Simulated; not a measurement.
# Lu4Mg4Pt3O3, PBE: a self-consistent calculation at fixed positions

Program: an electronic-structure code (development build), plane waves with its own PAW datasets. The cell is a stack of two films. It was generated, and needn't be a real material.

## Input

Lengths are in Å, energies in eV and positions fractional. Keys for the starting density, mixing and convergence are left out.

```yaml
crystal:
  lattice:
    - [3.609025, 0.017341, 0.001669]
    - [0.017341, 3.603884, -0.017665]
    - [0.010666, -0.112866, 23.1314]
  atoms:
    - { symbol: Lu, position: [0.462814, 0.029169, 0.119393] }
    - { symbol: Lu, position: [0.422594, 0.967884, 0.284641] }
    - { symbol: Lu, position: [0.509478, 0.978717, 0.451413] }
    - { symbol: Lu, position: [0.451195, 0.973033, 0.605926] }
    - { symbol: Mg, position: [0.949943, 0.558036, 0.044272] }
    - { symbol: Mg, position: [0.888416, 0.548317, 0.198556] }
    - { symbol: Mg, position: [0.885542, 0.597596, 0.357407] }
    - { symbol: Mg, position: [0.014905, 0.518081, 0.531058] }
    - { symbol: Pt, position: [0.04472, 0.342645, 0.705006] }
    - { symbol: Pt, position: [0.583638, 0.799988, 0.81171] }
    - { symbol: Pt, position: [0.121422, 0.357771, 0.934941] }
    - { symbol: O, position: [0.611566, 0.841581, 0.721305] }
    - { symbol: O, position: [0.133339, 0.369808, 0.810253] }
    - { symbol: O, position: [0.583043, 0.772736, 0.909769] }
kpoints:
  mp_grid: { grid: [5, 5, 1], shift: [0.0, 0.0, 0.0] }
magnetization:
  spin_polarized: true
scf:
  occupations: { method: fermi_dirac, width: 0.0157 }
hamiltonian:
  pseudopotentials: { kind: paw }
  xc: pbe
total_charge: -1
basis:
  ecutwfc: 420
```

## Result

- Free energy: -105874.0017 eV per cell, -7562.4287 eV per atom (its zero depends on the PAW datasets)
- Energy extrapolated to zero smearing: -105873.9975 eV per cell
- Valence electrons: 213
- k-points at the start of the run: 13
- Spin: collinear

Electrons near each atom are the smooth valence density's integral over a sphere (radii in Å: Lu 1.40, Mg 1.40, Pt 1.40, O 0.95). The spheres may overlap, only waves up to 11 Å⁻¹ are summed, and the values aren't ionic charges. The spin moments are the program's own, from other spheres that don't overlap.

| Atom | Electrons | Spin moment, μB |
|---|---|---|
| Lu 1 | 22.92 | -0.10 |
| Lu 2 | 22.91 | 0.04 |
| Lu 3 | 22.87 | -0.01 |
| Lu 4 | 22.79 | 0.00 |
| Mg 5 | 9.00 | -0.01 |
| Mg 6 | 9.06 | -0.01 |
| Mg 7 | 9.11 | 0.01 |
| Mg 8 | 9.14 | 0.00 |
| Pt 9 | 16.58 | -0.07 |
| Pt 10 | 16.58 | -0.14 |
| Pt 11 | 16.52 | -0.09 |
| O 12 | 5.43 | -0.01 |
| O 13 | 5.36 | -0.12 |
| O 14 | 5.35 | -0.04 |

Long-wave Fourier components of the smooth valence density, as its integral over the cell times exp(-iG·r), in electrons:

| h k l | d, Å | Re | Im |
|---|---|---|---|
| 0 0 1 | 23.131 | -9.28 | 4.17 |
| 0 0 2 | 11.565 | -9.81 | -5.90 |
| 0 0 3 | 7.710 | -6.03 | -0.97 |
| 0 0 4 | 5.783 | -8.16 | -2.34 |
| 0 0 5 | 4.626 | -20.5 | -1.96 |
| 0 0 6 | 3.855 | -20.2 | 45.5 |
| 1 0 0 | 3.609 | -39.4 | -10.1 |
| 0 1 0 | 3.604 | 34.9 | 13.2 |
| 1 0 1 | 3.566 | 20.9 | 14.0 |
| 0 1 -1 | 3.566 | -31.6 | 10.6 |
| 1 0 -1 | 3.565 | 17.3 | -16.0 |
| 0 1 1 | 3.555 | -19.3 | -26.6 |
| 0 1 -2 | 3.450 | 7.90 | 8.74 |
| 1 0 2 | 3.446 | -1.78 | 2.37 |

This state isn't known to be the ground state.
